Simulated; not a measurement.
# Os4S8, a composed functional: a self-consistent calculation at fixed positions

Program: an electronic-structure code (development build), plane waves with its own PAW datasets. The cell is a known structure type with other elements put in, then strained and with its atoms displaced. It was generated, and needn't be a real material.

## Input

Lengths are in Å, energies in eV and positions fractional. Keys for the starting density, mixing and convergence are left out.

```yaml
crystal:
  lattice:
    - [5.680375, -0.186337, 0.019823]
    - [-0.186337, 5.700847, 0.017654]
    - [0.019823, 0.017654, 5.531557]
  atoms:
    - { symbol: Os, position: [0.994458, 0.979352, 0.006949] }
    - { symbol: Os, position: [0.483646, 0.980654, 0.493048] }
    - { symbol: Os, position: [0.534549, 0.535866, 0.011085] }
    - { symbol: Os, position: [0.984073, 0.493773, 0.493336] }
    - { symbol: S, position: [0.36566, 0.349924, 0.35693] }
    - { symbol: S, position: [0.136409, 0.636574, 0.881992] }
    - { symbol: S, position: [0.882283, 0.121097, 0.594682] }
    - { symbol: S, position: [0.636404, 0.92359, 0.055221] }
    - { symbol: S, position: [0.593393, 0.579661, 0.613991] }
    - { symbol: S, position: [0.882558, 0.407318, 0.140645] }
    - { symbol: S, position: [0.075419, 0.920676, 0.458234] }
    - { symbol: S, position: [0.366152, 0.119424, 0.875907] }
kpoints:
  mp_grid: { grid: [3, 3, 3], shift: [0.0, 0.5, 0.0] }
magnetization:
  spin_polarized: false
scf:
  occupations: { method: fermi_dirac }
  lower_state_search: "off"
hamiltonian:
  pseudopotentials: { kind: paw }
  xc: { exchange: { slater: 0.29, b88: 0.71 }, correlation: lyp }
basis:
  ecutwfc: 420
```

## Result

- Free energy: -52309.4842 eV per cell, -4359.1237 eV per atom (its zero depends on the PAW datasets)
- Energy extrapolated to zero smearing: -52309.4496 eV per cell
- Valence electrons: 112
- k-points at the start of the run: 14
- Spin: not polarised

Electrons near each atom are the smooth valence density's integral over a sphere (radii in Å: Os 1.40, S 1.32). The spheres may overlap, only waves up to 11 Å⁻¹ are summed, and the values aren't ionic charges.

| Atom | Electrons |
|---|---|
| Os 1 | 15.39 |
| Os 2 | 15.05 |
| Os 3 | 15.31 |
| Os 4 | 15.42 |
| S 5 | 5.62 |
| S 6 | 5.63 |
| S 7 | 6.21 |
| S 8 | 6.09 |
| S 9 | 5.70 |
| S 10 | 5.91 |
| S 11 | 6.13 |
| S 12 | 5.67 |

Long-wave Fourier components of the smooth valence density, as the integral over the cell of the density times exp(-iG·r), in electrons:

| h k l | d, Å | Re | Im |
|---|---|---|---|
| 0 1 0 | 5.692 | 1.34 | 3.34 |
| 1 0 0 | 5.671 | 1.24 | 3.15 |
| 0 0 1 | 5.531 | -0.64 | -0.66 |
| 1 -1 0 | 4.156 | 1.59 | -2.30 |
| 0 1 1 | 3.980 | -2.42 | 6.64 |
| 1 0 1 | 3.974 | -0.15 | 2.29 |
| 0 1 -1 | 3.954 | 2.43 | 2.65 |
| 1 0 -1 | 3.945 | -3.26 | 3.35 |
| 1 1 0 | 3.892 | -0.13 | -5.70 |
| 1 -1 1 | 3.323 | 29.8 | -0.21 |
| 1 -1 -1 | 3.321 | 29.0 | 0.57 |
| 1 1 1 | 3.197 | 27.0 | 3.94 |
| 1 1 -1 | 3.169 | 26.8 | 0.56 |
| 0 2 0 | 2.846 | 37.1 | 0.55 |

This state isn't known to be the ground state.
